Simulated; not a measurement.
# NSi, a composed functional: a self-consistent calculation at fixed positions

Program: an electronic-structure code (development build), plane waves with its own PAW datasets. The system is an isolated atom, molecule or cluster in a periodic box.

## Input

Lengths are in Å, energies in eV and positions fractional. Keys for the starting density, mixing and convergence are left out.

```yaml
crystal:
  lattice:
    - [9.450851, 0.0, 0.0]
    - [0.0, 9.450851, 0.0]
    - [0.0, 0.0, 9.450851]
  atoms:
    - { symbol: "N", position: [0.5, 0.5, 0.418487355], spin: 1.5 }
    - { symbol: Si, position: [0.5, 0.5, 0.581512645], spin: 1.5 }
kpoints:
  mp_grid: { grid: [1, 1, 1], shift: [0.0, 0.0, 0.0] }
magnetization:
  spin_polarized: true
scf:
  occupations: { method: fermi_dirac }
hamiltonian:
  pseudopotentials: { kind: paw }
  xc: { exchange: r2scan, correlation: pbe }
basis:
  ecutwfc: 500
```

## Result

- Free energy: -1018.8967 eV per cell, -509.4483 eV per atom (its zero depends on the PAW datasets)
- Energy extrapolated to zero smearing: -1018.8965 eV per cell
- Valence electrons: 9
- k-points at the start of the run: 1
- Spin: collinear
- Total spin moment of the cell: about 1.0 μB

Electrons near each atom are the smooth valence density's integral over a sphere (radii in Å: N 1.02, Si 1.40). The spheres may overlap, only waves up to 11 Å⁻¹ are summed, and the values aren't ionic charges. The spin moments are the program's own, from other spheres that don't overlap.

| Atom | Electrons | Spin moment, μB |
|---|---|---|
| N 1 | 4.71 | 0.54 |
| Si 2 | 3.92 | 0.03 |

Long-wave Fourier components of the smooth valence density, as its integral over the cell times exp(-iG·r), in electrons:

| h k l | d, Å | Re | Im |
|---|---|---|---|
| 0 0 1 | 9.451 | -7.27 | -0.95 |
| 0 1 0 | 9.451 | -8.29 | 0.00 |
| 1 0 0 | 9.451 | -8.29 | 0.00 |
| 0 1 1 | 6.683 | 6.71 | 0.99 |
| 0 1 -1 | 6.683 | 6.71 | -0.99 |
| 1 0 1 | 6.683 | 6.71 | 0.99 |
| 1 0 -1 | 6.683 | 6.71 | -0.99 |
| 1 1 0 | 6.683 | 7.65 | 0.00 |
| 1 -1 0 | 6.683 | 7.65 | 0.00 |
| 1 1 1 | 5.457 | -6.21 | -1.03 |
| 1 1 -1 | 5.457 | -6.21 | 1.03 |
| 1 -1 1 | 5.457 | -6.21 | -1.03 |
| 1 -1 -1 | 5.457 | -6.21 | 1.03 |
| 0 0 2 | 4.725 | 3.57 | 2.02 |

This state isn't known to be the ground state.
